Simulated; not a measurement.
# ScInNi2, r2SCAN: a self-consistent calculation at fixed positions

Program: an electronic-structure code (development build), plane waves with its own PAW datasets. The cell is a known structure type with other elements put in, at an estimated volume. It was generated, and needn't be a real material.

## Input

Lengths are in Å, energies in eV and positions fractional. Keys for the starting density, mixing and convergence are left out.

```yaml
crystal:
  lattice:
    - [0.0, 3.133331, 3.133331]
    - [3.133331, 0.0, 3.133331]
    - [3.133331, 3.133331, 0.0]
  atoms:
    - { symbol: Sc, position: [0.5, 0.5, 0.5] }
    - { symbol: In, position: [0.0, 0.0, 0.0] }
    - { symbol: Ni, position: [0.25, 0.25, 0.25] }
    - { symbol: Ni, position: [0.75, 0.75, 0.75] }
kpoints:
  mp_grid: { grid: [5, 5, 5], shift: [0.0, 0.0, 0.0] }
magnetization:
  spin_polarized: false
scf:
  occupations: { method: fermi_dirac }
  lower_state_search: "off"
hamiltonian:
  pseudopotentials: { kind: paw }
  xc: r2scan
basis:
  ecutwfc: 500
```

## Result

- Free energy: -19444.8547 eV per cell, -4861.2137 eV per atom (its zero depends on the PAW datasets)
- Energy extrapolated to zero smearing: -19444.8076 eV per cell
- Valence electrons: 60
- k-points at the start of the run: 10
- Spin: not polarised

Electrons near each atom are the smooth valence density's integral over a sphere (radii in Å: Sc 1.40, In 1.40, Ni 1.38). The spheres may overlap, only waves up to 11 Å⁻¹ are summed, and the values aren't ionic charges.

| Atom | Electrons |
|---|---|
| Sc 1 | 9.64 |
| In 2 | 11.70 |
| Ni 3 | 17.74 |
| Ni 4 | 17.74 |

Long-wave Fourier components of the smooth valence density, as its integral over the cell times exp(-iG·r), in electrons:

| h k l | d, Å | Re | Im |
|---|---|---|---|
| 0 0 1 | 3.618 | 1.50 | 0.00 |
| 0 1 0 | 3.618 | 1.50 | 0.00 |
| 1 0 0 | 3.618 | 1.50 | 0.00 |
| 1 1 1 | 3.618 | 1.50 | 0.00 |
| 0 1 1 | 3.133 | -13.5 | 0.00 |
| 1 0 1 | 3.133 | -13.5 | 0.00 |
| 1 1 0 | 3.133 | -13.5 | 0.00 |
| 0 1 -1 | 2.216 | 32.7 | 0.00 |
| 1 0 -1 | 2.216 | 32.7 | 0.00 |
| 1 1 2 | 2.216 | 32.7 | 0.00 |
| 1 -1 0 | 2.216 | 32.7 | 0.00 |
| 1 2 1 | 2.216 | 32.7 | 0.00 |
| 2 1 1 | 2.216 | 32.7 | 0.00 |
| 1 1 -1 | 1.889 | 0.61 | 0.00 |

This state isn't known to be the ground state.
